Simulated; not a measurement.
# Bi2O4ISm, PBE: a self-consistent calculation at fixed positions

Program: an electronic-structure code (development build), plane waves with its own PAW datasets. The cell is strained, with displaced atoms. It was generated, and needn't be a real material.

## Input

Lengths are in Å, energies in eV and positions fractional. Keys for the starting density, mixing and convergence are left out.

```yaml
crystal:
  lattice:
    - [3.879477, -0.092719, 0.015855]
    - [-0.092719, 3.81377, -0.013376]
    - [0.038631, -0.032591, 9.593382]
  atoms:
    - { symbol: Bi, position: [0.493415, 0.50052, 0.735559] }
    - { symbol: Bi, position: [0.499889, 0.487765, 0.255895] }
    - { symbol: O, position: [0.480558, 0.955451, 0.851277] }
    - { symbol: O, position: [0.030164, 0.485006, 0.851382] }
    - { symbol: O, position: [0.508177, 0.986558, 0.1428] }
    - { symbol: O, position: [0.992279, 0.48065, 0.155192] }
    - { symbol: I, position: [0.998809, 0.990093, 0.501938] }
    - { symbol: Sm, position: [0.001402, 0.961011, 0.010417] }
kpoints:
  mp_grid: { grid: [5, 5, 2], shift: [0.5, 0.5, 0.0] }
magnetization:
  spin_polarized: false
scf:
  occupations: { method: fermi_dirac }
  lower_state_search: "off"
hamiltonian:
  pseudopotentials: { kind: paw }
  xc: pbe
basis:
  ecutwfc: 420
```

## Result

- Free energy: -42819.5225 eV per cell, -5352.4403 eV per atom (its zero depends on the PAW datasets)
- Energy extrapolated to zero smearing: -42819.1737 eV per cell
- Valence electrons: 87
- k-points at the start of the run: 26
- Spin: not polarised

Electrons near each atom are the smooth valence density's integral over a sphere (radii in Å: Bi 1.40, O 0.95, I 1.40, Sm 1.40). The spheres may overlap, only waves up to 11 Å⁻¹ are summed, and the values aren't ionic charges.

| Atom | Electrons |
|---|---|
| Bi 1 | 12.87 |
| Bi 2 | 12.85 |
| O 3 | 5.71 |
| O 4 | 5.70 |
| O 5 | 5.75 |
| O 6 | 5.76 |
| I 7 | 15.14 |
| Sm 8 | 13.81 |

Long-wave Fourier components of the smooth valence density, as its integral over the cell times exp(-iG·r), in electrons:

| h k l | d, Å | Re | Im |
|---|---|---|---|
| 0 0 1 | 9.593 | 10.9 | -0.78 |
| 0 0 2 | 4.796 | -2.90 | -2.99 |
| 1 0 0 | 3.876 | 3.40 | -1.48 |
| 0 1 0 | 3.810 | 2.95 | 3.33 |
| 1 0 1 | 3.604 | 1.44 | -1.55 |
| 1 0 -1 | 3.584 | -2.51 | 0.00 |
| 0 1 -1 | 3.549 | 1.18 | 2.64 |
| 0 1 1 | 3.533 | -1.70 | 1.80 |
| 0 0 3 | 3.198 | -16.1 | -1.06 |
| 1 0 2 | 3.026 | 35.7 | 0.20 |
| 1 0 -2 | 3.003 | 31.9 | 0.96 |
| 0 1 -2 | 2.993 | 35.2 | 4.08 |
| 0 1 2 | 2.974 | 33.8 | 2.31 |
| 1 -1 0 | 2.785 | 14.7 | -0.01 |

This state isn't known to be the ground state.
